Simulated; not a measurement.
# Ge4Ba4Rh4, PBE: a self-consistent calculation at fixed positions

Program: an electronic-structure code (development build), plane waves with its own PAW datasets. The cell is disordered. It was generated, and needn't be a real material.

## Input

Lengths are in Å, energies in eV and positions fractional. Keys for the starting density, mixing and convergence are left out.

```yaml
crystal:
  lattice:
    - [6.670956, 0.785583, -0.472368]
    - [-0.246509, 7.467832, -0.291406]
    - [1.124562, 0.852887, 6.245379]
  atoms:
    - { symbol: Ge, position: [0.743196, 0.644026, 0.294892] }
    - { symbol: Ge, position: [0.022978, 0.067501, 0.544851] }
    - { symbol: Ge, position: [0.533371, 0.983924, 0.960572] }
    - { symbol: Ge, position: [0.852461, 0.933313, 0.1158] }
    - { symbol: Ba, position: [0.617093, 0.354699, 0.056388] }
    - { symbol: Ba, position: [0.836258, 0.722671, 0.729969] }
    - { symbol: Ba, position: [0.137457, 0.226585, 0.974696] }
    - { symbol: Ba, position: [0.188558, 0.650117, 0.205898] }
    - { symbol: Rh, position: [0.382609, 0.237288, 0.520357] }
    - { symbol: Rh, position: [0.269317, 0.865931, 0.760101] }
    - { symbol: Rh, position: [0.497724, 0.917164, 0.368939] }
    - { symbol: Rh, position: [0.452527, 0.574191, 0.585111] }
kpoints:
  mp_grid: { grid: [3, 3, 3], shift: [0.5, 0.0, 0.5] }
magnetization:
  spin_polarized: false
scf:
  occupations: { method: fermi_dirac }
  lower_state_search: "off"
hamiltonian:
  pseudopotentials: { kind: paw }
  xc: pbe
basis:
  ecutwfc: 420
```

## Result

- Free energy: -66588.8310 eV per cell, -5549.0692 eV per atom (its zero depends on the PAW datasets)
- Energy extrapolated to zero smearing: -66588.6415 eV per cell
- Valence electrons: 164
- k-points at the start of the run: 14
- Spin: not polarised

Electrons near each atom are the smooth valence density's integral over a sphere (radii in Å: Ge 1.40, Ba 1.40, Rh 1.40). The spheres may overlap, only waves up to 11 Å⁻¹ are summed, and the values aren't ionic charges.

| Atom | Electrons |
|---|---|
| Ge 1 | 13.10 |
| Ge 2 | 12.67 |
| Ge 3 | 13.02 |
| Ge 4 | 13.06 |
| Ba 5 | 7.47 |
| Ba 6 | 7.50 |
| Ba 7 | 7.48 |
| Ba 8 | 7.48 |
| Rh 9 | 15.95 |
| Rh 10 | 16.19 |
| Rh 11 | 16.15 |
| Rh 12 | 16.10 |

Long-wave Fourier components of the smooth valence density, as its integral over the cell times exp(-iG·r), in electrons:

| h k l | d, Å | Re | Im |
|---|---|---|---|
| 0 1 0 | 7.426 | 30.1 | 22.6 |
| 1 0 0 | 6.664 | -30.0 | -7.79 |
| 0 0 1 | 6.336 | -16.0 | -1.46 |
| 1 1 0 | 5.160 | -7.98 | -7.71 |
| 0 1 1 | 5.021 | 14.4 | 5.00 |
| 1 0 1 | 4.879 | 40.4 | 16.8 |
| 1 -1 0 | 4.781 | 18.6 | -2.45 |
| 0 1 -1 | 4.641 | 5.39 | -2.33 |
| 1 0 -1 | 4.350 | -12.1 | 17.0 |
| 1 1 1 | 4.317 | 4.09 | 31.0 |
| 1 -1 1 | 3.874 | -15.8 | 0.58 |
| 1 -1 -1 | 3.761 | -28.4 | 4.39 |
| 1 1 -1 | 3.746 | -15.4 | -6.77 |
| 0 2 0 | 3.713 | 10.6 | -0.32 |

This state isn't known to be the ground state.
